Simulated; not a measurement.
# Pd3Tl3Dy3, PBE: a self-consistent calculation at fixed positions

Program: an electronic-structure code (development build), plane waves with its own PAW datasets. The cell is strained, with displaced atoms. It was generated, and needn't be a real material.

## Input

Lengths are in Å, energies in eV and positions fractional. Keys for the starting density, mixing and convergence are left out.

```yaml
crystal:
  lattice:
    - [7.728563, 0.166985, 0.065906]
    - [-3.719668, 6.67495, -0.078377]
    - [0.031843, -0.025342, 3.755303]
  atoms:
    - { symbol: Pd, position: [0.963565, 0.96807, 0.401001] }
    - { symbol: Pd, position: [0.360929, 0.681865, 0.993802] }
    - { symbol: Pd, position: [0.698466, 0.396442, 0.041131] }
    - { symbol: Tl, position: [0.217173, 0.980931, 0.004476] }
    - { symbol: Tl, position: [0.750427, 0.761343, 0.033126] }
    - { symbol: Tl, position: [0.038133, 0.280255, 0.868954] }
    - { symbol: Dy, position: [0.614158, 0.034855, 0.523992] }
    - { symbol: Dy, position: [0.469051, 0.401769, 0.575821] }
    - { symbol: Dy, position: [0.041176, 0.587449, 0.511816] }
kpoints:
  mp_grid: { grid: [3, 3, 5], shift: [0.5, 0.0, 0.0] }
magnetization:
  spin_polarized: false
scf:
  occupations: { method: fermi_dirac }
  lower_state_search: "off"
hamiltonian:
  pseudopotentials: { kind: paw }
  xc: pbe
basis:
  ecutwfc: 420
```

## Result

- Free energy: -87057.6563 eV per cell, -9673.0729 eV per atom (its zero depends on the PAW datasets)
- Energy extrapolated to zero smearing: -87056.4835 eV per cell
- Valence electrons: 153
- k-points at the start of the run: 23
- Spin: not polarised

Electrons near each atom are the smooth valence density's integral over a sphere (radii in Å: Pd 1.40, Tl 1.40, Dy 1.40). The spheres may overlap, only waves up to 11 Å⁻¹ are summed, and the values aren't ionic charges.

| Atom | Electrons |
|---|---|
| Pd 1 | 17.90 |
| Pd 2 | 17.32 |
| Pd 3 | 17.53 |
| Tl 4 | 11.52 |
| Tl 5 | 11.88 |
| Tl 6 | 11.48 |
| Dy 7 | 17.88 |
| Dy 8 | 18.07 |
| Dy 9 | 18.01 |

Long-wave Fourier components of the smooth valence density, as its integral over the cell times exp(-iG·r), in electrons:

| h k l | d, Å | Re | Im |
|---|---|---|---|
| 1 0 0 | 6.832 | -0.21 | 7.99 |
| 0 1 0 | 6.753 | -6.35 | 4.91 |
| 1 -1 0 | 6.583 | 0.29 | -3.36 |
| 1 1 0 | 3.965 | 19.1 | 12.2 |
| 2 -1 0 | 3.861 | 9.93 | 3.64 |
| 1 -2 0 | 3.818 | 19.1 | 14.8 |
| 0 0 1 | 3.755 | -3.54 | 3.37 |
| 2 0 0 | 3.416 | 17.6 | -11.4 |
| 0 2 0 | 3.377 | 22.6 | 8.42 |
| 1 0 1 | 3.302 | 1.42 | -12.4 |
| 0 1 -1 | 3.301 | -19.1 | 18.3 |
| 1 -1 1 | 3.292 | -4.56 | -4.94 |
| 2 -2 0 | 3.291 | 14.7 | -15.0 |
| 1 0 -1 | 3.279 | -14.3 | 3.00 |

This state isn't known to be the ground state.
